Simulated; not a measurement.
# B6Sr4, PBE0: a self-consistent calculation at fixed positions

Program: an electronic-structure code (development build), plane waves with its own PAW datasets. The cell is a known structure type with other elements put in, at an estimated volume. It was generated, and needn't be a real material.

## Input

Lengths are in Å, energies in eV and positions fractional. Keys for the starting density, mixing and convergence are left out.

```yaml
crystal:
  lattice:
    - [6.757565, 0.0, 0.0]
    - [0.0, 6.757565, 0.0]
    - [0.0, 0.0, 3.94373]
  atoms:
    - { symbol: B, position: [0.3714, 0.8714, 0.5] }
    - { symbol: B, position: [0.1286, 0.3714, 0.5] }
    - { symbol: B, position: [0.6286, 0.1286, 0.5] }
    - { symbol: B, position: [0.8714, 0.6286, 0.5] }
    - { symbol: B, position: [0.0, 0.0, 0.5] }
    - { symbol: B, position: [0.5, 0.5, 0.5] }
    - { symbol: Sr, position: [0.1734, 0.6734, 0.0] }
    - { symbol: Sr, position: [0.3266, 0.1734, 0.0] }
    - { symbol: Sr, position: [0.8266, 0.3266, 0.0] }
    - { symbol: Sr, position: [0.6734, 0.8266, 0.0] }
kpoints:
  mp_grid: { grid: [2, 2, 3], shift: [0, 0, 0] }
magnetization:
  spin_polarized: false
scf:
  occupations: { method: fermi_dirac, width: 0.0901 }
hamiltonian:
  pseudopotentials: { kind: paw }
  xc: pbe0
basis:
  ecutwfc: 420
```

## Result

The hybrid ran on the mesh above. Its free energy and density were then corrected to a 3×3×5 mesh, by adding the change that a PBE run showed between the two meshes.

- Free energy: -15108.4168 eV per cell, -1510.8417 eV per atom (its zero depends on the PAW datasets)
- Valence electrons: 58
- k-points at the start of the run: 6
- Spin: not polarised

Electrons near each atom are the smooth valence density's integral over a sphere (radii in Å: B 1.15, Sr 1.40). The spheres may overlap, only waves up to 11 Å⁻¹ are summed, and the values aren't ionic charges.

| Atom | Electrons |
|---|---|
| B 1 | 2.33 |
| B 2 | 2.33 |
| B 3 | 2.33 |
| B 4 | 2.33 |
| B 5 | 2.11 |
| B 6 | 2.11 |
| Sr 7 | 8.19 |
| Sr 8 | 8.19 |
| Sr 9 | 8.19 |
| Sr 10 | 8.19 |

Long-wave Fourier components of the smooth valence density, as its integral over the cell times exp(-iG·r), in electrons:

| h k l | d, Å | Re | Im |
|---|---|---|---|
| 1 1 0 | 4.778 | -5.88 | 0.00 |
| 1 -1 0 | 4.778 | -5.88 | 0.00 |
| 0 0 1 | 3.944 | 13.2 | 0.00 |
| 0 2 0 | 3.379 | -9.19 | 0.00 |
| 2 0 0 | 3.379 | -9.19 | 0.00 |
| 1 1 1 | 3.042 | -4.03 | 0.00 |
| 1 1 -1 | 3.042 | -4.03 | 0.00 |
| 1 -1 1 | 3.042 | -4.03 | 0.00 |
| 1 -1 -1 | 3.042 | -4.03 | 0.00 |
| 1 2 0 | 3.022 | -9.69 | 0.00 |
| 1 -2 0 | 3.022 | 9.69 | 0.00 |
| 2 1 0 | 3.022 | 9.69 | 0.00 |
| 2 -1 0 | 3.022 | -9.69 | 0.00 |
| 0 2 1 | 2.566 | -10.1 | 0.00 |

This state isn't known to be the ground state.
